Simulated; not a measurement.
# O3F4In4, a composed functional: a self-consistent calculation at fixed positions

Program: an electronic-structure code (development build), plane waves with its own PAW datasets. The cell is a crystal's, with a point defect. It was generated, and needn't be a real material.

## Input

Lengths are in Å, energies in eV and positions fractional. Keys for the starting density, mixing and convergence are left out.

```yaml
crystal:
  lattice:
    - [-4.148541, -0.008767, 3.450222]
    - [4.19543, 0.045202, 3.505885]
    - [0.056339, 4.98299, 3.504415]
  atoms:
    - { symbol: O, position: [0.614321, 0.928432, 0.572086] }
    - { symbol: O, position: [0.333993, 0.047695, 0.453686] }
    - { symbol: O, position: [0.946279, 0.722439, 0.028299] }
    - { symbol: F, position: [0.520281, 0.468759, 0.008623] }
    - { symbol: F, position: [0.028777, 0.50228, 0.475254] }
    - { symbol: F, position: [0.538426, 0.494001, 0.479] }
    - { symbol: F, position: [0.518114, 0.989279, 0.02238] }
    - { symbol: In, position: [0.637147, 0.30153, 0.268521] }
    - { symbol: In, position: [0.082023, 0.979945, 0.223552] }
    - { symbol: In, position: [0.314705, 0.650179, 0.751997] }
    - { symbol: In, position: [0.92226, 0.068288, 0.754307] }
kpoints:
  mp_grid: { grid: [4, 4, 4], shift: [0.5, 0.0, 0.0] }
magnetization:
  spin_polarized: false
scf:
  occupations: { method: fermi_dirac }
  lower_state_search: "off"
hamiltonian:
  pseudopotentials: { kind: paw }
  xc:
    exchange: { pbe: { weight: 1.0, kappa: 1.116, mu: 0.154 } }
    correlation: lda
basis:
  ecutwfc: 420
```

## Result

- Free energy: -27354.1400 eV per cell, -2486.7400 eV per atom (its zero depends on the PAW datasets)
- Energy extrapolated to zero smearing: -27354.1394 eV per cell
- Valence electrons: 98
- k-points at the start of the run: 32
- Spin: not polarised

Electrons near each atom are the smooth valence density's integral over a sphere (radii in Å: O 0.95, F 0.96, In 1.40). The spheres may overlap, only waves up to 11 Å⁻¹ are summed, and the values aren't ionic charges.

| Atom | Electrons |
|---|---|
| O 1 | 5.99 |
| O 2 | 6.07 |
| O 3 | 5.70 |
| F 4 | 6.83 |
| F 5 | 6.70 |
| F 6 | 6.80 |
| F 7 | 6.76 |
| In 8 | 13.28 |
| In 9 | 11.29 |
| In 10 | 12.41 |
| In 11 | 11.50 |

Long-wave Fourier components of the smooth valence density, as its integral over the cell times exp(-iG·r), in electrons:

| h k l | d, Å | Re | Im |
|---|---|---|---|
| 0 0 1 | 4.964 | -3.78 | -3.10 |
| 0 1 1 | 4.761 | -8.10 | 3.93 |
| 0 1 0 | 4.696 | 6.33 | 0.81 |
| 1 0 0 | 4.681 | -7.32 | 0.75 |
| 1 0 1 | 4.680 | 5.80 | 4.35 |
| 1 -1 0 | 4.171 | 0.95 | -5.10 |
| 1 1 1 | 3.478 | 3.02 | 7.21 |
| 1 -1 -1 | 3.214 | 33.5 | -2.40 |
| 1 -1 1 | 3.173 | -23.2 | -5.36 |
| 1 1 2 | 2.862 | -31.8 | 3.13 |
| 0 1 2 | 2.839 | -6.31 | -0.90 |
| 1 1 0 | 2.834 | 17.8 | 4.45 |
| 1 0 -1 | 2.809 | -2.79 | 0.81 |
| 1 0 2 | 2.808 | -12.3 | 2.15 |

This state isn't known to be the ground state.
